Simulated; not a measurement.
# MgCl2O2H4, PBE: a self-consistent calculation at fixed positions

Program: an electronic-structure code (development build), plane waves with its own PAW datasets. The cell is strained, with displaced atoms. It was generated, and needn't be a real material.

## Input

Lengths are in Å, energies in eV and positions fractional. Keys for the starting density, mixing and convergence are left out.

```yaml
crystal:
  lattice:
    - [3.649258, 4.185089, 0.101959]
    - [3.730028, -4.254892, 0.023591]
    - [0.506291, -0.038405, -3.564084]
  atoms:
    - { symbol: Mg, position: [0.990812, 0.000115, 0.9854] }
    - { symbol: Cl, position: [0.256969, 0.232026, 0.424527] }
    - { symbol: Cl, position: [0.737511, 0.751527, 0.564585] }
    - { symbol: O, position: [0.250222, 0.792265, 0.982483] }
    - { symbol: O, position: [0.787527, 0.233765, 0.990419] }
    - { symbol: H, position: [0.389316, 0.766828, 0.827606] }
    - { symbol: H, position: [0.20252, 0.592351, 0.183214] }
    - { symbol: H, position: [0.621142, 0.251974, 0.11179] }
    - { symbol: H, position: [0.76491, 0.387006, 0.849956] }
kpoints:
  mp_grid: { grid: [4, 3, 5], shift: [0.5, 0.0, 0.0] }
magnetization:
  spin_polarized: false
scf:
  occupations: { method: fermi_dirac }
  lower_state_search: "off"
hamiltonian:
  pseudopotentials: { kind: paw }
  xc: pbe
basis:
  ecutwfc: 420
```

## Result

- Free energy: -5286.6161 eV per cell, -587.4018 eV per atom (its zero depends on the PAW datasets)
- Energy extrapolated to zero smearing: -5286.6161 eV per cell
- Valence electrons: 40
- k-points at the start of the run: 30
- Spin: not polarised

Electrons near each atom are the smooth valence density's integral over a sphere (radii in Å: Mg 1.40, Cl 1.28, O 0.95, H 0.66). The spheres may overlap, only waves up to 11 Å⁻¹ are summed, and the values aren't ionic charges.

| Atom | Electrons |
|---|---|
| Mg 1 | 9.52 |
| Cl 2 | 6.25 |
| Cl 3 | 6.27 |
| O 4 | 5.86 |
| O 5 | 6.01 |
| H 6 | 1.08 |
| H 7 | 0.55 |
| H 8 | 0.93 |
| H 9 | 1.00 |

Long-wave Fourier components of the smooth valence density, as its integral over the cell times exp(-iG·r), in electrons:

| h k l | d, Å | Re | Im |
|---|---|---|---|
| 0 1 0 | 5.576 | 10.3 | -0.18 |
| 1 0 0 | 5.486 | 8.34 | 0.36 |
| 1 -1 0 | 4.219 | 5.92 | 0.46 |
| 1 1 0 | 3.661 | 9.68 | -2.17 |
| 0 0 1 | 3.572 | 10.7 | 1.36 |
| 0 1 1 | 3.165 | 4.36 | 0.24 |
| 1 0 1 | 3.109 | 4.91 | 0.92 |
| 1 0 -1 | 2.889 | 10.9 | -0.12 |
| 0 1 -1 | 2.872 | 11.1 | -1.24 |
| 0 2 0 | 2.788 | -8.03 | 0.80 |
| 1 -1 -1 | 2.752 | -7.34 | 1.00 |
| 2 0 0 | 2.743 | -8.14 | 2.36 |
| 1 1 1 | 2.731 | 22.2 | 0.74 |
| 1 -1 1 | 2.701 | -7.64 | 0.43 |

This state isn't known to be the ground state.
